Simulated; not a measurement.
# TmRhAl4Si2PtMn3N, PBE: a self-consistent calculation at fixed positions

Program: an electronic-structure code (development build), plane waves with its own PAW datasets. The cell is a stack of two films. It was generated, and needn't be a real material.

## Input

Lengths are in Å, energies in eV and positions fractional. Keys for the starting density, mixing and convergence are left out.

```yaml
crystal:
  lattice:
    - [4.166273, 0.028199, -0.090442]
    - [0.028199, 4.032279, -0.016845]
    - [-0.290966, -0.054193, 13.118385]
  atoms:
    - { symbol: Tm, position: [0.83494, 0.225279, 0.487721] }
    - { symbol: Rh, position: [0.825074, 0.146744, 0.190898] }
    - { symbol: Al, position: [0.79456, 0.717125, 0.296079] }
    - { symbol: Al, position: [0.328173, 0.173075, 0.283678] }
    - { symbol: Al, position: [0.824039, 0.676671, 0.067249] }
    - { symbol: Al, position: [0.368255, 0.240954, 0.067605] }
    - { symbol: Si, position: [0.382387, 0.651376, 0.393459] }
    - { symbol: Si, position: [0.318662, 0.688006, 0.583983] }
    - { symbol: Pt, position: [0.579432, 0.370773, 0.88975] }
    - { symbol: Mn, position: [0.994047, 0.843883, 0.879909] }
    - { symbol: Mn, position: [0.533001, 0.882665, 0.747728] }
    - { symbol: Mn, position: [0.967277, 0.445281, 0.740888] }
    - { symbol: "N", position: [0.998861, 0.929739, 0.725606] }
kpoints:
  mp_grid: { grid: [4, 5, 2], shift: [0.0, 0.0, 0.5] }
magnetization:
  spin_polarized: false
scf:
  occupations: { method: fermi_dirac }
  lower_state_search: "off"
hamiltonian:
  pseudopotentials: { kind: paw }
  xc: pbe
basis:
  ecutwfc: 420
```

## Result

- Free energy: -47339.2392 eV per cell, -3641.4799 eV per atom (its zero depends on the PAW datasets)
- Energy extrapolated to zero smearing: -47338.8945 eV per cell
- Valence electrons: 128
- k-points at the start of the run: 20
- Spin: not polarised

Electrons near each atom are the smooth valence density's integral over a sphere (radii in Å: Tm 1.40, Rh 1.40, Al 1.40, Si 1.40, Pt 1.40, Mn 1.40, N 1.02). The spheres may overlap, only waves up to 11 Å⁻¹ are summed, and the values aren't ionic charges.

| Atom | Electrons |
|---|---|
| Tm 1 | 20.85 |
| Rh 2 | 16.72 |
| Al 3 | 2.68 |
| Al 4 | 2.50 |
| Al 5 | 2.13 |
| Al 6 | 2.12 |
| Si 7 | 3.68 |
| Si 8 | 3.18 |
| Pt 9 | 16.92 |
| Mn 10 | 14.50 |
| Mn 11 | 14.67 |
| Mn 12 | 14.69 |
| N 13 | 4.82 |

Long-wave Fourier components of the smooth valence density, as its integral over the cell times exp(-iG·r), in electrons:

| h k l | d, Å | Re | Im |
|---|---|---|---|
| 0 0 1 | 13.109 | 3.52 | 30.1 |
| 0 0 2 | 6.554 | -17.4 | 18.2 |
| 0 0 3 | 4.370 | -37.0 | -5.11 |
| 1 0 0 | 4.163 | 16.5 | 36.9 |
| 0 1 0 | 4.032 | 7.18 | -18.9 |
| 1 0 -1 | 4.019 | -9.71 | -2.76 |
| 1 0 1 | 3.918 | -3.93 | -4.39 |
| 0 1 -1 | 3.862 | 16.0 | 18.1 |
| 0 1 1 | 3.845 | -18.0 | 3.25 |
| 1 0 -2 | 3.586 | 0.39 | 6.59 |
| 1 0 2 | 3.446 | -1.79 | -1.93 |
| 0 1 -2 | 3.446 | -1.39 | -8.38 |
| 0 1 2 | 3.422 | -10.2 | -21.6 |
| 0 0 4 | 3.277 | 18.1 | 24.2 |

This state isn't known to be the ground state.
